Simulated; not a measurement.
# Er2Cl2O4H4, r2SCAN: a self-consistent calculation at fixed positions

Program: an electronic-structure code (development build), plane waves with its own PAW datasets. The cell is strained, with displaced atoms. It was generated, and needn't be a real material.

## Input

Lengths are in Å, energies in eV and positions fractional. Keys for the starting density, mixing and convergence are left out.

```yaml
crystal:
  lattice:
    - [6.231623, -0.191191, -0.069825]
    - [-0.110581, 3.576867, -0.019732]
    - [-1.924386, 0.022112, 6.38405]
  atoms:
    - { symbol: Er, position: [0.26445, 0.25397, 0.104224], spin: 3.0 }
    - { symbol: Er, position: [0.710875, 0.767788, 0.893003], spin: 3.0 }
    - { symbol: Cl, position: [0.220973, 0.765825, 0.420736] }
    - { symbol: Cl, position: [0.787974, 0.247523, 0.58183] }
    - { symbol: O, position: [0.098796, 0.739469, 0.916928] }
    - { symbol: O, position: [0.897435, 0.231687, 0.088299] }
    - { symbol: H, position: [0.126653, 0.746642, 0.772902] }
    - { symbol: H, position: [0.870886, 0.226511, 0.22314] }
    - { symbol: O, position: [0.543404, 0.750785, 0.16865] }
    - { symbol: O, position: [0.470982, 0.270677, 0.846258] }
    - { symbol: H, position: [0.652177, 0.74262, 0.298] }
    - { symbol: H, position: [0.334795, 0.230103, 0.687642] }
kpoints:
  mp_grid: { grid: [3, 5, 3], shift: [0.5, 0.5, 0.5] }
magnetization:
  spin_polarized: true
scf:
  occupations: { method: cold, width: 0.2614 }
hamiltonian:
  pseudopotentials: { kind: paw }
  xc: r2scan
basis:
  ecutwfc: 500
```

## Result

- Free energy: -28720.1716 eV per cell, -2393.3476 eV per atom (its zero depends on the PAW datasets)
- Energy extrapolated to zero smearing: -28720.1716 eV per cell
- Valence electrons: 86
- k-points at the start of the run: 23
- Spin: collinear
- Total spin moment of the cell: about 6.0 μB

Electrons near each atom are the smooth valence density's integral over a sphere (radii in Å: Er 1.40, Cl 1.28, O 0.95, H 0.66). The spheres may overlap, only waves up to 11 Å⁻¹ are summed, and the values aren't ionic charges. The spin moments are the program's own, from other spheres that don't overlap.

| Atom | Electrons | Spin moment, μB |
|---|---|---|
| Er 1 | 19.84 | 2.96 |
| Er 2 | 19.88 | 2.95 |
| Cl 3 | 6.27 | 0.00 |
| Cl 4 | 6.26 | 0.00 |
| O 5 | 5.90 | 0.00 |
| O 6 | 5.97 | 0.00 |
| H 7 | 0.90 | 0.00 |
| H 8 | 1.06 | 0.00 |
| O 9 | 5.95 | 0.00 |
| O 10 | 5.79 | 0.00 |
| H 11 | 1.17 | 0.00 |
| H 12 | 0.70 | 0.00 |

Long-wave Fourier components of the smooth valence density, as the integral over the cell of the density times exp(-iG·r), in electrons:

| h k l | d, Å | Re | Im |
|---|---|---|---|
| 0 0 1 | 6.362 | 35.5 | -0.14 |
| 1 0 0 | 5.938 | -5.57 | 0.08 |
| 1 0 -1 | 5.183 | 15.4 | 1.21 |
| 1 0 1 | 3.809 | -21.2 | -1.46 |
| 0 1 0 | 3.572 | 1.64 | -0.02 |
| 1 0 -2 | 3.236 | 22.7 | 1.70 |
| 0 0 2 | 3.181 | 9.85 | 0.15 |
| 1 -1 0 | 3.148 | 18.8 | 4.67 |
| 0 1 -1 | 3.131 | 11.8 | -0.57 |
| 0 1 1 | 3.099 | -10.8 | -0.33 |
| 2 0 -1 | 3.065 | -14.3 | -4.72 |
| 1 -1 -1 | 3.004 | 16.5 | 3.98 |
| 1 1 0 | 2.980 | -17.5 | -0.08 |
| 2 0 0 | 2.969 | -22.5 | -4.53 |

This state isn't known to be the ground state. An open f shell has many self-consistent states, and a run often ends in a higher one.
